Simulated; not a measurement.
# CsHgF3, a composed functional: a self-consistent calculation at fixed positions

Program: an electronic-structure code (development build), plane waves with its own PAW datasets. The cell is strained, with displaced atoms. It was generated, and needn't be a real material.

## Input

Lengths are in Å, energies in eV and positions fractional. Keys for the starting density, mixing and convergence are left out.

```yaml
crystal:
  lattice:
    - [4.472564, 0.000101, -0.000387]
    - [0.000101, 4.474845, 9.8e-05]
    - [-0.000387, 9.8e-05, 4.472964]
  atoms:
    - { symbol: Cs, position: [0.981911, 0.030022, 0.037823] }
    - { symbol: Hg, position: [0.460918, 0.463204, 0.519762] }
    - { symbol: F, position: [0.998178, 0.493038, 0.457863] }
    - { symbol: F, position: [0.449004, 0.019801, 0.520658] }
    - { symbol: F, position: [0.469201, 0.466947, 0.998144] }
kpoints:
  mp_grid: { grid: [4, 4, 4], shift: [0.0, 0.0, 0.0] }
magnetization:
  spin_polarized: false
scf:
  occupations: { method: fermi_dirac }
  lower_state_search: "off"
hamiltonian:
  pseudopotentials: { kind: paw }
  xc: { exchange: { b88: 0.63, pbe: 0.37 }, correlation: pbe }
basis:
  ecutwfc: 420
```

## Result

- Free energy: -21953.6325 eV per cell, -4390.7265 eV per atom (its zero depends on the PAW datasets)
- Energy extrapolated to zero smearing: -21953.6316 eV per cell
- Valence electrons: 50
- k-points at the start of the run: 36
- Spin: not polarised

Electrons near each atom are the smooth valence density's integral over a sphere (radii in Å: Cs 1.40, Hg 1.40, F 0.96). The spheres may overlap, only waves up to 11 Å⁻¹ are summed, and the values aren't ionic charges.

| Atom | Electrons |
|---|---|
| Cs 1 | 6.72 |
| Hg 2 | 18.70 |
| F 3 | 6.71 |
| F 4 | 6.73 |
| F 5 | 6.70 |

Long-wave Fourier components of the smooth valence density, as the integral over the cell of the density times exp(-iG·r), in electrons:

| h k l | d, Å | Re | Im |
|---|---|---|---|
| 0 1 0 | 4.475 | -16.4 | -6.97 |
| 0 0 1 | 4.473 | -16.6 | -0.07 |
| 1 0 0 | 4.473 | -16.0 | -6.37 |
| 0 1 1 | 3.164 | 10.4 | 1.92 |
| 0 1 -1 | 3.163 | 9.83 | 2.28 |
| 1 1 0 | 3.163 | 8.89 | 6.49 |
| 1 -1 0 | 3.163 | 11.1 | -1.16 |
| 1 0 -1 | 3.163 | 9.29 | 8.69 |
| 1 0 1 | 3.162 | 10.8 | -0.47 |
| 1 1 -1 | 2.583 | 7.33 | -3.34 |
| 1 -1 -1 | 2.583 | 5.01 | 0.69 |
| 1 1 1 | 2.583 | 6.10 | -0.44 |
| 1 -1 1 | 2.583 | 5.89 | 4.03 |
| 0 2 0 | 2.237 | 22.3 | 4.80 |

This state isn't known to be the ground state.
